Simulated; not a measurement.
# Tl2S4Cr2, a composed functional: a self-consistent calculation at fixed positions

Program: an electronic-structure code (development build), plane waves with its own PAW datasets. The cell is a crystal's, with a point defect. It was generated, and needn't be a real material.

## Input

Lengths are in Å, energies in eV and positions fractional. Keys for the starting density, mixing and convergence are left out.

```yaml
crystal:
  lattice:
    - [5.440993, 3.012571, 0.001028]
    - [-1.868759, 3.107997, 0.040826]
    - [1.772569, 1.077818, 7.292813]
  atoms:
    - { symbol: Tl, position: [0.349857, 0.648333, 0.495602] }
    - { symbol: Tl, position: [0.821745, 0.05154, 0.500553] }
    - { symbol: S, position: [0.127916, 0.503048, 0.139754] }
    - { symbol: Cr, position: [0.601127, 0.981193, 0.173593] }
    - { symbol: Cr, position: [0.005287, 0.96838, 0.976407] }
    - { symbol: S, position: [0.536704, 0.488369, 0.010355] }
    - { symbol: S, position: [0.46874, 0.013458, 0.781901] }
    - { symbol: S, position: [0.941593, 0.559077, 0.837537] }
kpoints:
  mp_grid: { grid: [3, 5, 3], shift: [0.0, 0.0, 0.0] }
magnetization:
  spin_polarized: false
scf:
  occupations: { method: fermi_dirac }
  lower_state_search: "off"
hamiltonian:
  pseudopotentials: { kind: paw }
  xc: { exchange: b88, correlation: pbe }
total_charge: -2
basis:
  ecutwfc: 420
```

## Result

- Free energy: -33341.8060 eV per cell, -4167.7258 eV per atom (its zero depends on the PAW datasets)
- Energy extrapolated to zero smearing: -33341.6783 eV per cell
- Valence electrons: 80
- k-points at the start of the run: 23
- Spin: not polarised

Electrons near each atom are the smooth valence density's integral over a sphere (radii in Å: Tl 1.40, S 1.32, Cr 1.40). The spheres may overlap, only waves up to 11 Å⁻¹ are summed, and the values aren't ionic charges.

| Atom | Electrons |
|---|---|
| Tl 1 | 11.39 |
| Tl 2 | 11.38 |
| S 3 | 5.39 |
| Cr 4 | 13.51 |
| Cr 5 | 14.06 |
| S 6 | 5.55 |
| S 7 | 5.39 |
| S 8 | 5.82 |

Long-wave Fourier components of the smooth valence density, as its integral over the cell times exp(-iG·r), in electrons:

| h k l | d, Å | Re | Im |
|---|---|---|---|
| 0 0 1 | 7.291 | 8.17 | -4.61 |
| 1 0 0 | 5.977 | -0.80 | 6.38 |
| 1 0 1 | 5.406 | 11.2 | 9.27 |
| 1 0 -1 | 4.104 | 4.15 | -5.50 |
| 0 0 2 | 3.646 | 18.5 | -4.56 |
| 0 1 0 | 3.623 | 17.1 | 8.16 |
| 1 0 2 | 3.579 | 14.1 | 7.45 |
| 0 1 1 | 3.275 | 6.08 | -4.81 |
| 0 1 -1 | 3.216 | 5.56 | 3.36 |
| 1 -1 0 | 3.156 | -3.08 | 17.1 |
| 2 0 1 | 3.077 | 8.56 | -15.8 |
| 1 1 0 | 3.044 | 8.42 | 12.8 |
| 1 -1 1 | 3.038 | 16.9 | -8.90 |
| 2 0 0 | 2.989 | 12.4 | 1.35 |

This state isn't known to be the ground state.
